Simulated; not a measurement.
# Ti2Al2F10, r2SCAN: a self-consistent calculation at fixed positions

Program: an electronic-structure code (development build), plane waves with its own PAW datasets. The cell is a known structure type with other elements put in, at an estimated volume. It was generated, and needn't be a real material.

## Input

Lengths are in Å, energies in eV and positions fractional. Keys for the starting density, mixing and convergence are left out.

```yaml
crystal:
  lattice:
    - [3.5986527, 0.0, 0.0]
    - [1.79932635, -4.94755798, 0.0]
    - [0.0, 0.0, -9.57679236]
  atoms:
    - { symbol: Ti, position: [0.5, 0.0, 0.0] }
    - { symbol: Ti, position: [0.5, 0.0, 0.5] }
    - { symbol: Al, position: [0.2059, 0.5882, 0.75] }
    - { symbol: Al, position: [0.7941, 0.4118, 0.25] }
    - { symbol: F, position: [0.3296, 0.3408, 0.8824] }
    - { symbol: F, position: [0.6704, 0.6592, 0.3824] }
    - { symbol: F, position: [0.6704, 0.6592, 0.1176] }
    - { symbol: F, position: [0.3296, 0.3408, 0.6176] }
    - { symbol: F, position: [0.0731, 0.8538, 0.8844] }
    - { symbol: F, position: [0.9269, 0.1462, 0.3844] }
    - { symbol: F, position: [0.9269, 0.1462, 0.1156] }
    - { symbol: F, position: [0.0731, 0.8538, 0.6156] }
    - { symbol: F, position: [0.6923, 0.6154, 0.75] }
    - { symbol: F, position: [0.3077, 0.3846, 0.25] }
kpoints:
  mp_grid: { grid: [5, 4, 2], shift: [0.5, 0.5, 0.5] }
magnetization:
  spin_polarized: false
scf:
  occupations: { method: fermi_dirac }
  lower_state_search: "off"
hamiltonian:
  pseudopotentials: { kind: paw }
  xc: r2scan
basis:
  ecutwfc: 500
```

## Result

- Free energy: -14205.0295 eV per cell, -1014.6450 eV per atom (its zero depends on the PAW datasets)
- Energy extrapolated to zero smearing: -14204.7788 eV per cell
- Valence electrons: 100
- k-points at the start of the run: 10
- Spin: not polarised

Electrons near each atom are the smooth valence density's integral over a sphere (radii in Å: Ti 1.40, Al 1.40, F 0.96). The spheres may overlap, only waves up to 11 Å⁻¹ are summed, and the values aren't ionic charges.

| Atom | Electrons |
|---|---|
| Ti 1 | 10.87 |
| Ti 2 | 10.87 |
| Al 3 | 4.72 |
| Al 4 | 4.72 |
| F 5 | 6.82 |
| F 6 | 6.82 |
| F 7 | 6.82 |
| F 8 | 6.82 |
| F 9 | 6.80 |
| F 10 | 6.80 |
| F 11 | 6.80 |
| F 12 | 6.80 |
| F 13 | 6.86 |
| F 14 | 6.86 |

Long-wave Fourier components of the smooth valence density, as its integral over the cell times exp(-iG·r), in electrons:

| h k l | d, Å | Re | Im |
|---|---|---|---|
| 0 1 0 | 4.948 | 8.79 | 0.00 |
| 0 0 2 | 4.788 | 8.78 | 0.00 |
| 0 1 1 | 4.396 | -8.56 | 0.00 |
| 0 1 -1 | 4.396 | 8.56 | 0.00 |
| 0 1 2 | 3.441 | 26.2 | 0.00 |
| 0 1 -2 | 3.441 | 26.2 | 0.00 |
| 1 0 0 | 3.382 | -10.0 | 0.00 |
| 1 1 0 | 3.382 | -10.0 | 0.00 |
| 1 0 1 | 3.189 | 10.4 | 0.00 |
| 1 0 -1 | 3.189 | -10.4 | 0.00 |
| 1 1 1 | 3.189 | -10.4 | 0.00 |
| 1 1 -1 | 3.189 | 10.4 | 0.00 |
| 1 0 2 | 2.762 | -8.84 | 0.00 |
| 1 0 -2 | 2.762 | -8.84 | 0.00 |

This state isn't known to be the ground state.
